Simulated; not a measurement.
# Co4Cr2Ga2, a composed functional +U: a self-consistent calculation at fixed positions

Program: an electronic-structure code (development build), plane waves with its own PAW datasets. The cell is strained, with displaced atoms. It was generated, and needn't be a real material.

## Input

Lengths are in Å, energies in eV and positions fractional. Keys for the starting density, mixing and convergence are left out.

```yaml
crystal:
  lattice:
    - [-5.619763, 2.956136, 2.732378]
    - [2.928087, -0.033819, 3.002608]
    - [2.818225, 2.896781, 0.076043]
  atoms:
    - { symbol: Co, position: [0.140051, 0.378439, 0.388634] }
    - { symbol: Co, position: [0.607718, 0.8771, 0.86694] }
    - { symbol: Co, position: [0.376954, 0.104104, 0.134733] }
    - { symbol: Co, position: [0.886222, 0.637356, 0.611873] }
    - { symbol: Cr, position: [0.00733, 0.98946, 0.01234] }
    - { symbol: Cr, position: [0.50644, 0.504622, 0.502616] }
    - { symbol: Ga, position: [0.254744, 0.742613, 0.765184] }
    - { symbol: Ga, position: [0.749691, 0.232656, 0.273185] }
kpoints:
  mp_grid: { grid: [3, 5, 5], shift: [0.0, 0.0, 0.0] }
magnetization:
  spin_polarized: false
scf:
  occupations: { method: fermi_dirac }
  lower_state_search: "off"
hamiltonian:
  pseudopotentials: { kind: paw }
  xc: { exchange: r2scan, correlation: pbesol }
  hubbard:
    projectors: all-electron-ortho-atomic
    sites:
      - { species: Co, l: d, u_eff: 5.16 }
      - { species: Cr, l: d, u_eff: 2.41 }
basis:
  ecutwfc: 500
```

## Result

- Free energy: -34884.0447 eV per cell, -4360.5056 eV per atom (its zero depends on the PAW datasets)
- Energy extrapolated to zero smearing: -34883.9804 eV per cell
- Valence electrons: 122
- k-points at the start of the run: 38
- Spin: not polarised

Electrons near each atom are the smooth valence density's integral over a sphere (radii in Å: Co 1.39, Cr 1.40, Ga 1.40). The spheres may overlap, only waves up to 11 Å⁻¹ are summed, and the values aren't ionic charges.

| Atom | Electrons |
|---|---|
| Co 1 | 17.03 |
| Co 2 | 17.06 |
| Co 3 | 17.07 |
| Co 4 | 17.00 |
| Cr 5 | 13.48 |
| Cr 6 | 13.57 |
| Ga 7 | 12.59 |
| Ga 8 | 12.43 |

Eigenvalues of the Hubbard occupation matrices (for one spin):

- Co 1 3d: 0.40 0.87 0.88 0.92 0.93
- Co 2 3d: 0.45 0.86 0.88 0.91 0.92
- Co 3 3d: 0.45 0.86 0.87 0.91 0.92
- Co 4 3d: 0.41 0.87 0.88 0.92 0.92
- Cr 5 3d: 0.16 0.19 0.44 0.86 0.88
- Cr 6 3d: 0.15 0.20 0.50 0.83 0.86

Long-wave Fourier components of the smooth valence density, as the integral over the cell of the density times exp(-iG·r), in electrons:

| h k l | d, Å | Re | Im |
|---|---|---|---|
| 1 0 0 | 6.561 | -2.03 | -3.05 |
| 0 1 0 | 3.576 | 2.52 | 3.22 |
| 0 0 1 | 3.482 | -3.17 | -0.64 |
| 1 -1 -1 | 3.478 | -0.47 | 0.09 |
| 1 -1 0 | 3.432 | -1.67 | 0.54 |
| 0 1 1 | 3.379 | 2.75 | 0.20 |
| 2 0 0 | 3.281 | 3.25 | -0.78 |
| 1 0 -1 | 3.260 | -1.18 | -1.80 |
| 1 0 1 | 2.920 | -13.5 | -3.07 |
| 1 1 0 | 2.912 | -13.4 | 1.31 |
| 2 -1 -1 | 2.837 | -13.5 | 0.99 |
| 2 -1 0 | 2.691 | 4.22 | -3.48 |
| 1 1 1 | 2.683 | 2.18 | -3.81 |
| 2 0 -1 | 2.564 | 0.92 | -3.57 |

This state isn't known to be the ground state. Spin polarisation was switched off, and a magnetic state may lie much lower.
